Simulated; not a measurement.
# Cs3FeF6, LDA +U: a self-consistent calculation at fixed positions

Program: an electronic-structure code (development build), plane waves with its own PAW datasets. The cell is a known structure type with other elements put in, at an estimated volume. It was generated, and needn't be a real material.

## Input

Lengths are in Å, energies in eV and positions fractional. Keys for the starting density, mixing and convergence are left out.

```yaml
crystal:
  lattice:
    - [0.0, 4.653791, 4.653791]
    - [4.653791, 0.0, 4.653791]
    - [4.653791, 4.653791, 0.0]
  atoms:
    - { symbol: Cs, position: [0.75, 0.75, 0.75] }
    - { symbol: Cs, position: [0.25, 0.25, 0.25] }
    - { symbol: Cs, position: [0.0, 0.0, 0.0] }
    - { symbol: Fe, position: [0.5, 0.5, 0.5] }
    - { symbol: F, position: [0.2965, 0.7035, 0.7035] }
    - { symbol: F, position: [0.7035, 0.2965, 0.7035] }
    - { symbol: F, position: [0.7035, 0.2965, 0.2965] }
    - { symbol: F, position: [0.2965, 0.7035, 0.2965] }
    - { symbol: F, position: [0.7035, 0.7035, 0.2965] }
    - { symbol: F, position: [0.2965, 0.2965, 0.7035] }
kpoints:
  mp_grid: { grid: [4, 4, 4], shift: [0.0, 0.0, 0.0] }
magnetization:
  spin_polarized: true
scf:
  occupations: { method: fermi_dirac }
hamiltonian:
  pseudopotentials: { kind: paw }
  xc: lda
  hubbard:
    projectors: atomic
    sites: [{ species: Fe, l: d, u_eff: 5.69 }]
    double_counting: amf
basis:
  ecutwfc: 420
```

## Result

- Free energy: -25708.5065 eV per cell, -2570.8507 eV per atom (its zero depends on the PAW datasets)
- Energy extrapolated to zero smearing: -25708.5065 eV per cell
- Valence electrons: 85
- k-points at the start of the run: 36 (the crystal's symmetry wasn't imposed)
- Spin: collinear
- Total spin moment of the cell: about 1.0 μB

Electrons near each atom are the smooth valence density's integral over a sphere (radii in Å: Cs 1.40, Fe 1.40, F 0.96). The spheres may overlap, only waves up to 11 Å⁻¹ are summed, and the values aren't ionic charges. The spin moments are the program's own, from other spheres that don't overlap.

| Atom | Electrons | Spin moment, μB |
|---|---|---|
| Cs 1 | 6.66 | 0.00 |
| Cs 2 | 6.66 | 0.00 |
| Cs 3 | 6.73 | 0.00 |
| Fe 4 | 16.66 | 0.76 |
| F 5 | 6.68 | 0.02 |
| F 6 | 6.68 | 0.02 |
| F 7 | 6.68 | 0.02 |
| F 8 | 6.68 | 0.02 |
| F 9 | 6.68 | 0.02 |
| F 10 | 6.68 | 0.02 |

Eigenvalues of the Hubbard occupation matrices (spin up; spin down):

- Fe 4 3d: 0.32 0.32 1.00 1.00 1.00; 0.11 0.37 0.37 1.00 1.00

Long-wave Fourier components of the smooth valence density, as its integral over the cell times exp(-iG·r), in electrons:

| h k l | d, Å | Re | Im |
|---|---|---|---|
| 0 0 1 | 5.374 | -19.2 | 0.00 |
| 0 1 0 | 5.374 | -19.2 | 0.00 |
| 1 0 0 | 5.374 | -19.2 | 0.00 |
| 1 1 1 | 5.374 | -19.2 | 0.00 |
| 0 1 1 | 4.654 | 23.0 | 0.00 |
| 1 0 1 | 4.654 | 23.0 | 0.00 |
| 1 1 0 | 4.654 | 23.0 | 0.00 |
| 0 1 -1 | 3.291 | 14.6 | 0.00 |
| 1 0 -1 | 3.291 | 14.6 | 0.00 |
| 1 1 2 | 3.291 | 14.6 | 0.00 |
| 1 2 1 | 3.291 | 14.6 | 0.00 |
| 1 -1 0 | 3.291 | 14.6 | 0.00 |
| 2 1 1 | 3.291 | 14.6 | 0.00 |
| 0 1 2 | 2.806 | -6.07 | 0.00 |

This state isn't known to be the ground state.
